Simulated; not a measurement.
# Mn3Sn3Ir3, a composed functional: a self-consistent calculation at fixed positions

Program: an electronic-structure code (development build), plane waves with its own PAW datasets. The cell is a slab in vacuum. It was generated, and needn't be a real material.

## Input

Lengths are in Å, energies in eV and positions fractional. Keys for the starting density, mixing and convergence are left out.

```yaml
crystal:
  lattice:
    - [4.447446, 0.0, 0.0]
    - [-0.045057, -4.361727, 0.0]
    - [0.0, 0.0, 20.12508]
  atoms:
    - { symbol: Mn, position: [0.102107, 0.875929, 0.040474], spin: 4.5 }
    - { symbol: Mn, position: [0.670955, 0.325262, 0.186314], spin: 4.5 }
    - { symbol: Mn, position: [0.111267, 0.864766, 0.345741], spin: 4.5 }
    - { symbol: Sn, position: [0.097144, 0.38165, 0.11304] }
    - { symbol: Sn, position: [0.645436, 0.895935, 0.268273] }
    - { symbol: Sn, position: [0.01803, 0.402196, 0.426376] }
    - { symbol: Ir, position: [0.611385, 0.442135, 0.028092], spin: 1.0 }
    - { symbol: Ir, position: [0.115757, 0.879639, 0.192503], spin: 1.0 }
    - { symbol: Ir, position: [0.61268, 0.432759, 0.351681], spin: 1.0 }
kpoints:
  mp_grid: { grid: [4, 4, 1], shift: [0.5, 0.0, 0.0] }
magnetization:
  spin_polarized: true
scf:
  occupations: { method: cold, width: 0.0346 }
hamiltonian:
  pseudopotentials: { kind: paw }
  xc: { exchange: { b88: 0.13, rpbe: 0.87 }, correlation: pbe }
basis:
  ecutwfc: 420
```

## Result

- Free energy: -65663.4260 eV per cell, -7295.9362 eV per atom (its zero depends on the PAW datasets)
- Energy extrapolated to zero smearing: -65663.4261 eV per cell
- Valence electrons: 138
- k-points at the start of the run: 8
- Spin: collinear
- Total spin moment of the cell: about 12.1 μB

Electrons near each atom are the smooth valence density's integral over a sphere (radii in Å: Mn 1.40, Sn 1.40, Ir 1.40). The spheres may overlap, only waves up to 11 Å⁻¹ are summed, and the values aren't ionic charges. The spin moments are the program's own, from other spheres that don't overlap.

| Atom | Electrons | Spin moment, μB |
|---|---|---|
| Mn 1 | 13.90 | 4.03 |
| Mn 2 | 14.20 | 3.58 |
| Mn 3 | 14.09 | 3.67 |
| Sn 4 | 12.56 | -0.03 |
| Sn 5 | 12.57 | -0.05 |
| Sn 6 | 12.42 | -0.02 |
| Ir 7 | 15.62 | 0.17 |
| Ir 8 | 15.89 | 0.06 |
| Ir 9 | 15.95 | 0.08 |

Long-wave Fourier components of the smooth valence density, as the integral over the cell of the density times exp(-iG·r), in electrons:

| h k l | d, Å | Re | Im |
|---|---|---|---|
| 0 0 1 | 20.125 | 20.7 | -90.6 |
| 0 0 2 | 10.062 | -7.22 | -4.22 |
| 0 0 3 | 6.708 | 19.8 | -24.4 |
| 0 0 4 | 5.031 | -6.30 | -7.24 |
| 1 0 0 | 4.447 | 15.9 | 5.10 |
| 0 1 0 | 4.362 | -11.3 | -0.82 |
| 1 0 1 | 4.342 | 4.98 | -10.8 |
| 1 0 -1 | 4.342 | -6.26 | 5.53 |
| 0 1 1 | 4.263 | 2.95 | -0.41 |
| 0 1 -1 | 4.263 | -1.02 | 0.24 |
| 1 0 2 | 4.068 | 2.91 | -14.2 |
| 1 0 -2 | 4.068 | 14.7 | -2.98 |
| 0 0 5 | 4.025 | 25.5 | -0.81 |
| 0 1 2 | 4.002 | -26.2 | -11.2 |

This state isn't known to be the ground state.
